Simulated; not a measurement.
# TiBNi3, PBE: a self-consistent calculation at fixed positions

Program: an electronic-structure code (development build), plane waves with its own PAW datasets. The cell is a known structure type with other elements put in, at an estimated volume. It was generated, and needn't be a real material.

## Input

Lengths are in Å, energies in eV and positions fractional. Keys for the starting density, mixing and convergence are left out.

```yaml
crystal:
  lattice:
    - [3.79948618, 0.0, 0.0]
    - [0.0, 3.79948618, 0.0]
    - [0.0, 0.0, 3.79948618]
  atoms:
    - { symbol: Ti, position: [0.0, 0.0, 0.0] }
    - { symbol: B, position: [0.5, 0.5, 0.5] }
    - { symbol: Ni, position: [0.0, 0.5, 0.5] }
    - { symbol: Ni, position: [0.5, 0.0, 0.5] }
    - { symbol: Ni, position: [0.5, 0.5, 0.0] }
kpoints:
  mp_grid: { grid: [5, 5, 5], shift: [0.0, 0.0, 0.0] }
magnetization:
  spin_polarized: false
scf:
  occupations: { method: fermi_dirac }
  lower_state_search: "off"
hamiltonian:
  pseudopotentials: { kind: paw }
  xc: pbe
basis:
  ecutwfc: 420
```

## Result

- Free energy: -20175.9029 eV per cell, -4035.1806 eV per atom (its zero depends on the PAW datasets)
- Energy extrapolated to zero smearing: -20175.7984 eV per cell
- Valence electrons: 69
- k-points at the start of the run: 10
- Spin: not polarised

Electrons near each atom are the smooth valence density's integral over a sphere (radii in Å: Ti 1.40, B 1.15, Ni 1.38). The spheres may overlap, only waves up to 11 Å⁻¹ are summed, and the values aren't ionic charges.

| Atom | Electrons |
|---|---|
| Ti 1 | 10.94 |
| B 2 | 3.76 |
| Ni 3 | 18.32 |
| Ni 4 | 18.32 |
| Ni 5 | 18.32 |

Long-wave Fourier components of the smooth valence density, as its integral over the cell times exp(-iG·r), in electrons:

| h k l | d, Å | Re | Im |
|---|---|---|---|
| 0 0 1 | 3.800 | -8.33 | 0.00 |
| 0 1 0 | 3.800 | -8.33 | 0.00 |
| 1 0 0 | 3.800 | -8.33 | 0.00 |
| 0 1 1 | 2.687 | -5.13 | 0.00 |
| 0 1 -1 | 2.687 | -5.13 | 0.00 |
| 1 0 1 | 2.687 | -5.13 | 0.00 |
| 1 0 -1 | 2.687 | -5.13 | 0.00 |
| 1 1 0 | 2.687 | -5.13 | 0.00 |
| 1 -1 0 | 2.687 | -5.13 | 0.00 |
| 1 1 1 | 2.194 | 38.3 | 0.00 |
| 1 1 -1 | 2.194 | 38.3 | 0.00 |
| 1 -1 1 | 2.194 | 38.3 | 0.00 |
| 1 -1 -1 | 2.194 | 38.3 | 0.00 |
| 0 0 2 | 1.900 | 34.8 | 0.00 |

This state isn't known to be the ground state.
